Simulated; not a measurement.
# MoRb2Br6, PBE +U: a self-consistent calculation at fixed positions

Program: an electronic-structure code (development build), plane waves with its own PAW datasets. The cell is a known structure type with other elements put in, at an estimated volume. It was generated, and needn't be a real material.

## Input

Lengths are in Å, energies in eV and positions fractional. Keys for the starting density, mixing and convergence are left out.

```yaml
crystal:
  lattice:
    - [0.0, 5.3674014, 5.3674014]
    - [5.3674014, 0.0, 5.3674014]
    - [5.3674014, 5.3674014, 0.0]
  atoms:
    - { symbol: Mo, position: [0.0, 0.0, 0.0], spin: 2.0 }
    - { symbol: Rb, position: [0.25, 0.25, 0.25] }
    - { symbol: Rb, position: [0.75, 0.75, 0.75] }
    - { symbol: Br, position: [0.77411762, 0.22588238, 0.22588238] }
    - { symbol: Br, position: [0.22588238, 0.77411762, 0.77411762] }
    - { symbol: Br, position: [0.22588238, 0.77411762, 0.22588238] }
    - { symbol: Br, position: [0.77411762, 0.22588238, 0.77411762] }
    - { symbol: Br, position: [0.22588238, 0.22588238, 0.77411762] }
    - { symbol: Br, position: [0.77411762, 0.77411762, 0.22588238] }
kpoints:
  mp_grid: { grid: [3, 3, 3], shift: [0.0, 0.0, 0.0] }
magnetization:
  spin_polarized: true
scf:
  occupations: { method: fermi_dirac, width: 0.0111 }
hamiltonian:
  pseudopotentials: { kind: paw }
  xc: pbe
  hubbard:
    sites: [{ species: Mo, l: d, u_eff: 3.15 }]
    projectors: all-electron-ortho-atomic
basis:
  ecutwfc: 420
```

## Result

- Free energy: -28196.4304 eV per cell, -3132.9367 eV per atom (its zero depends on the PAW datasets)
- Energy extrapolated to zero smearing: -28196.4304 eV per cell
- Valence electrons: 74
- k-points at the start of the run: 14 (the crystal's symmetry wasn't imposed)
- Spin: collinear
- Total spin moment of the cell: about 2.0 μB

Electrons near each atom are the smooth valence density's integral over a sphere (radii in Å: Mo 1.40, Rb 1.40, Br 1.40). The spheres may overlap, only waves up to 11 Å⁻¹ are summed, and the values aren't ionic charges. The spin moments are the program's own, from other spheres that don't overlap.

| Atom | Electrons | Spin moment, μB |
|---|---|---|
| Mo 1 | 12.82 | 1.37 |
| Rb 2 | 7.43 | 0.01 |
| Rb 3 | 7.43 | 0.01 |
| Br 4 | 6.19 | 0.01 |
| Br 5 | 6.19 | 0.01 |
| Br 6 | 6.19 | 0.01 |
| Br 7 | 6.19 | 0.01 |
| Br 8 | 6.19 | 0.01 |
| Br 9 | 6.19 | 0.01 |

Eigenvalues of the Hubbard occupation matrices (spin up; spin down):

- Mo 1 4d: 0.34 0.49 0.49 0.98 0.98; 0.19 0.19 0.24 0.43 0.43

Long-wave Fourier components of the smooth valence density, as its integral over the cell times exp(-iG·r), in electrons:

| h k l | d, Å | Re | Im |
|---|---|---|---|
| 0 0 1 | 6.198 | 17.0 | 0.00 |
| 0 1 0 | 6.198 | 17.0 | 0.00 |
| 1 0 0 | 6.198 | 17.0 | 0.00 |
| 1 1 1 | 6.198 | 17.0 | 0.00 |
| 0 1 1 | 5.367 | 9.03 | 0.00 |
| 1 0 1 | 5.367 | 9.03 | 0.00 |
| 1 1 0 | 5.367 | 9.03 | 0.00 |
| 0 1 -1 | 3.795 | 12.5 | 0.00 |
| 1 0 -1 | 3.795 | 12.5 | 0.00 |
| 1 1 2 | 3.795 | 12.5 | 0.00 |
| 1 2 1 | 3.795 | 12.4 | 0.00 |
| 1 -1 0 | 3.795 | 12.4 | 0.00 |
| 2 1 1 | 3.795 | 12.4 | 0.00 |
| 0 1 2 | 3.237 | 7.29 | 0.00 |

This state isn't known to be the ground state.
